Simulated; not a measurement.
# SrZrO3, revPBE +U: a self-consistent calculation at fixed positions

Program: an electronic-structure code (development build), plane waves with its own PAW datasets. The cell is strained, with displaced atoms. It was generated, and needn't be a real material.

## Input

Lengths are in Å, energies in eV and positions fractional. Keys for the starting density, mixing and convergence are left out.

```yaml
crystal:
  lattice:
    - [3.867029, 0.005639, -0.029794]
    - [0.005639, 3.994112, 0.028518]
    - [-0.029794, 0.028518, 4.089767]
  atoms:
    - { symbol: Sr, position: [0.505369, 0.487907, 0.50533] }
    - { symbol: Zr, position: [0.007256, 0.974626, 0.998358] }
    - { symbol: O, position: [0.489294, 0.020062, 0.989657] }
    - { symbol: O, position: [0.022932, 0.501703, 0.995745] }
    - { symbol: O, position: [0.996199, 0.003399, 0.48264] }
kpoints:
  mp_grid: { grid: [5, 5, 5], shift: [0.0, 0.5, 0.5] }
magnetization:
  spin_polarized: false
scf:
  occupations: { method: fermi_dirac, width: 0.0899 }
  lower_state_search: "off"
hamiltonian:
  pseudopotentials: { kind: paw }
  xc: revpbe
  hubbard:
    projectors: all-electron-ortho-atomic
    sites:
      - { species: Zr, l: d, u_eff: 7.77 }
      - { species: O, l: p, u_eff: 6.43 }
basis:
  ecutwfc: 420
```

## Result

- Free energy: -9438.3038 eV per cell, -1887.6608 eV per atom (its zero depends on the PAW datasets)
- Energy extrapolated to zero smearing: -9438.3038 eV per cell
- Valence electrons: 40
- k-points at the start of the run: 63
- Spin: not polarised

Electrons near each atom are the smooth valence density's integral over a sphere (radii in Å: Sr 1.40, Zr 1.40, O 0.95). The spheres may overlap, only waves up to 11 Å⁻¹ are summed, and the values aren't ionic charges.

| Atom | Electrons |
|---|---|
| Sr 1 | 8.02 |
| Zr 2 | 10.97 |
| O 3 | 6.04 |
| O 4 | 5.99 |
| O 5 | 5.94 |

Eigenvalues of the Hubbard occupation matrices (for one spin):

- Zr 2 4d: 0.12 0.12 0.14 0.27 0.29
- O 3 2p: 0.86 0.90 0.90
- O 4 2p: 0.86 0.90 0.91
- O 5 2p: 0.87 0.91 0.91

Long-wave Fourier components of the smooth valence density, as the integral over the cell of the density times exp(-iG·r), in electrons:

| h k l | d, Å | Re | Im |
|---|---|---|---|
| 0 0 1 | 4.089 | 6.81 | 0.20 |
| 0 1 0 | 3.994 | 6.61 | -0.03 |
| 1 0 0 | 3.867 | 6.58 | -1.13 |
| 0 1 1 | 2.878 | 5.28 | 0.37 |
| 0 1 -1 | 2.837 | 5.13 | 1.19 |
| 1 0 -1 | 2.831 | 5.15 | -0.70 |
| 1 0 1 | 2.789 | 5.13 | -2.19 |
| 1 1 0 | 2.782 | 5.07 | 1.77 |
| 1 -1 0 | 2.774 | 5.00 | -1.61 |
| 1 -1 -1 | 2.318 | -10.4 | -0.29 |
| 1 1 -1 | 2.301 | -10.2 | 1.75 |
| 1 1 1 | 2.299 | -10.3 | 0.53 |
| 1 -1 1 | 2.274 | -10.0 | -1.48 |
| 0 0 2 | 2.045 | 15.5 | 1.23 |

This state isn't known to be the ground state.
